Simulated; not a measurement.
# Gd2N2, a composed functional +U: a self-consistent calculation at fixed positions

Program: an electronic-structure code (development build), plane waves with its own PAW datasets. The cell is strained, with displaced atoms. It was generated, and needn't be a real material.

## Input

Lengths are in Å, energies in eV and positions fractional. Keys for the starting density, mixing and convergence are left out.

```yaml
crystal:
  lattice:
    - [-2.58495, 5.062443, 2.623149]
    - [2.431342, -0.019156, 2.507853]
    - [2.465656, 2.498309, -0.05347]
  atoms:
    - { symbol: Gd, position: [0.01675, 0.000635, 0.020447] }
    - { symbol: Gd, position: [0.497204, 0.542271, 0.972035] }
    - { symbol: "N", position: [0.237462, 0.702288, 0.538363] }
    - { symbol: "N", position: [0.76488, 0.249702, 0.470614] }
kpoints:
  mp_grid: { grid: [3, 6, 6], shift: [0.5, 0.0, 0.5] }
magnetization:
  spin_polarized: false
scf:
  occupations: { method: fermi_dirac }
hamiltonian:
  pseudopotentials: { kind: paw }
  xc: { exchange: { pbe: 0.7, rpw86: 0.3 }, correlation: pbe }
  hubbard:
    projectors: all-electron-ortho-atomic
    sites: [{ species: Gd, l: f, u_eff: 5.91 }]
basis:
  ecutwfc: 420
```

## Result

- Free energy: -19460.1438 eV per cell, -4865.0359 eV per atom (its zero depends on the PAW datasets)
- Energy extrapolated to zero smearing: -19460.0589 eV per cell
- Valence electrons: 46
- k-points at the start of the run: 54
- Spin: not polarised

Electrons near each atom are the smooth valence density's integral over a sphere (radii in Å: Gd 1.40, N 1.02). The spheres may overlap, only waves up to 11 Å⁻¹ are summed, and the values aren't ionic charges.

| Atom | Electrons |
|---|---|
| Gd 1 | 15.96 |
| Gd 2 | 15.91 |
| N 3 | 4.80 |
| N 4 | 4.70 |

Eigenvalues of the Hubbard occupation matrices (for one spin):

- Gd 1 4f: 0.00 0.01 0.01 0.68 0.99 0.99 0.99
- Gd 2 4f: 0.00 0.00 0.01 0.75 0.99 0.99 0.99

Long-wave Fourier components of the smooth valence density, as its integral over the cell times exp(-iG·r), in electrons:

| h k l | d, Å | Re | Im |
|---|---|---|---|
| 1 0 0 | 5.947 | 0.73 | -1.87 |
| 0 1 0 | 3.043 | -0.72 | 2.63 |
| 1 0 1 | 3.036 | 0.79 | -4.52 |
| 2 0 0 | 2.974 | 13.8 | -1.71 |
| 0 1 1 | 2.961 | -0.54 | -0.52 |
| 0 0 1 | 2.937 | 13.7 | 0.69 |
| 1 -1 0 | 2.885 | 13.3 | 2.90 |
| 1 1 1 | 2.855 | 13.2 | -3.90 |
| 1 1 0 | 2.562 | 23.6 | -2.35 |
| 2 0 1 | 2.519 | 23.0 | -1.35 |
| 1 -1 -1 | 2.485 | 23.2 | 0.42 |
| 1 0 -1 | 2.357 | -1.52 | 1.50 |
| 2 1 1 | 2.307 | -1.06 | -2.30 |
| 2 -1 0 | 2.301 | 0.02 | -4.00 |

This state isn't known to be the ground state.
